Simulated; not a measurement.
# Fe2O4H4, r2SCAN +U: a self-consistent calculation at fixed positions

Program: an electronic-structure code (development build), plane waves with its own PAW datasets. The cell is a known structure type with other elements put in, at an estimated volume. It was generated, and needn't be a real material. It carries a charge of -1 e.

## Input

Lengths are in Å, energies in eV and positions fractional. Keys for the starting density, mixing and convergence are left out.

```yaml
crystal:
  lattice:
    - [3.08228914, 0.0, 4.67924448]
    - [-1.54114508, 2.66934304, 0.0]
    - [3.08228914, 0.0, -4.67924448]
  atoms:
    - { symbol: Fe, position: [0.0, 0.0, 0.0], spin: 4.0 }
    - { symbol: Fe, position: [0.5, 0.0, 0.5], spin: 4.0 }
    - { symbol: O, position: [0.0573, 0.6667, 0.276] }
    - { symbol: O, position: [0.5573, 0.6667, 0.776] }
    - { symbol: O, position: [0.4427, 0.3333, 0.224] }
    - { symbol: O, position: [0.9427, 0.3333, 0.724] }
    - { symbol: H, position: [0.47275, 0.6384, 0.88885] }
    - { symbol: H, position: [0.97275, 0.6384, 0.38885] }
    - { symbol: H, position: [0.02725, 0.3616, 0.61115] }
    - { symbol: H, position: [0.52725, 0.3616, 0.11115] }
kpoints:
  mp_grid: { grid: [4, 7, 4], shift: [0.5, 0.5, 0.5] }
magnetization:
  spin_polarized: true
scf:
  occupations: { method: fermi_dirac }
hamiltonian:
  pseudopotentials: { kind: paw }
  xc: r2scan
  hubbard:
    projectors: all-electron-ortho-atomic
    sites: [{ species: Fe, l: d, u_eff: 5.89 }]
total_charge: -1
basis:
  ecutwfc: 500
```

## Result

- Free energy: -11296.6252 eV per cell, -1129.6625 eV per atom (its zero depends on the PAW datasets)
- Energy extrapolated to zero smearing: -11296.6204 eV per cell
- Valence electrons: 61
- k-points at the start of the run: 56 (the crystal's symmetry wasn't imposed)
- Spin: collinear
- Total spin moment of the cell: about 7.0 μB

Electrons near each atom are the smooth valence density's integral over a sphere (radii in Å: Fe 1.40, O 0.95, H 0.66). The spheres may overlap, only waves up to 11 Å⁻¹ are summed, and the values aren't ionic charges. The spin moments are the program's own, from other spheres that don't overlap.

| Atom | Electrons | Spin moment, μB |
|---|---|---|
| Fe 1 | 16.27 | 2.63 |
| Fe 2 | 15.86 | 3.46 |
| O 3 | 6.02 | 0.03 |
| O 4 | 6.02 | 0.03 |
| O 5 | 6.02 | 0.03 |
| O 6 | 6.02 | 0.03 |
| H 7 | 1.17 | 0.00 |
| H 8 | 1.17 | 0.00 |
| H 9 | 1.17 | 0.00 |
| H 10 | 1.17 | 0.00 |

Long-wave Fourier components of the smooth valence density, as the integral over the cell of the density times exp(-iG·r), in electrons:

| h k l | d, Å | Re | Im |
|---|---|---|---|
| 1 0 -1 | 4.679 | 29.1 | 0.00 |
| 0 0 1 | 4.637 | 0.26 | 0.00 |
| 1 0 0 | 4.637 | 0.33 | 0.00 |
| 0 1 -1 | 2.928 | 0.32 | 0.00 |
| 1 -1 0 | 2.928 | 0.35 | 0.00 |
| 1 0 -2 | 2.693 | 0.28 | 0.00 |
| 2 0 -1 | 2.693 | 0.21 | 0.00 |
| 0 1 0 | 2.669 | 12.0 | 0.00 |
| 1 -1 1 | 2.669 | 12.9 | 0.00 |
| 1 0 1 | 2.669 | 12.1 | 0.00 |
| 2 0 -2 | 2.340 | 6.13 | 0.00 |
| 1 1 -1 | 2.319 | 5.73 | 0.00 |
| 1 -1 -1 | 2.319 | 32.1 | 0.00 |
| 0 1 -2 | 2.319 | 31.7 | 0.00 |

This state isn't known to be the ground state.
